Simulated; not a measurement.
# SHf, r2SCAN: a self-consistent calculation at fixed positions

Program: an electronic-structure code (development build), plane waves with its own PAW datasets. The cell is a known structure type with other elements put in, at an estimated volume, with no exact symmetry. It was generated, and needn't be a real material.

## Input

Lengths are in Å, energies in eV and positions fractional. Keys for the starting density, mixing and convergence are left out.

```yaml
crystal:
  lattice:
    - [-0.00710316, 2.6577932, 2.65882546]
    - [2.66035241, 0.00192988, 2.64979142]
    - [2.67829281, 2.66670057, -0.01601152]
  atoms:
    - { symbol: S, position: [0.999627, 0.022348, 0.003508] }
    - { symbol: Hf, position: [0.495389, 0.517554, 0.452054] }
kpoints:
  mp_grid: { grid: [6, 6, 6], shift: [0.5, 0.5, 0.5] }
magnetization:
  spin_polarized: false
scf:
  occupations: { method: fermi_dirac }
  lower_state_search: "off"
hamiltonian:
  pseudopotentials: { kind: paw }
  xc: r2scan
basis:
  ecutwfc: 500
```

## Result

- Free energy: -16641.1792 eV per cell, -8320.5896 eV per atom (its zero depends on the PAW datasets)
- Energy extrapolated to zero smearing: -16641.1625 eV per cell
- Valence electrons: 32
- k-points at the start of the run: 108
- Spin: not polarised

Electrons near each atom are the smooth valence density's integral over a sphere (radii in Å: S 1.32, Hf 1.40). The spheres may overlap, only waves up to 11 Å⁻¹ are summed, and the values aren't ionic charges.

| Atom | Electrons |
|---|---|
| S 1 | 5.64 |
| Hf 2 | 23.96 |

Long-wave Fourier components of the smooth valence density, as the integral over the cell of the density times exp(-iG·r), in electrons:

| h k l | d, Å | Re | Im |
|---|---|---|---|
| 0 0 1 | 3.094 | -14.1 | -5.38 |
| 1 0 0 | 3.080 | -14.9 | -0.51 |
| 1 1 1 | 3.070 | -14.5 | -4.35 |
| 0 1 0 | 3.067 | -14.8 | 1.55 |
| 0 1 1 | 2.673 | 17.7 | 2.72 |
| 1 1 0 | 2.662 | 17.9 | -1.58 |
| 1 0 1 | 2.661 | 17.1 | 5.14 |
| 1 0 -1 | 1.895 | 11.6 | -3.03 |
| 1 1 2 | 1.890 | 10.4 | 5.50 |
| 0 1 -1 | 1.885 | 10.9 | -4.57 |
| 1 -1 0 | 1.882 | 11.7 | 1.65 |
| 2 1 1 | 1.880 | 11.5 | 2.66 |
| 1 2 1 | 1.877 | 11.7 | 1.04 |
| 0 1 2 | 1.617 | -7.86 | -4.25 |

This state isn't known to be the ground state.
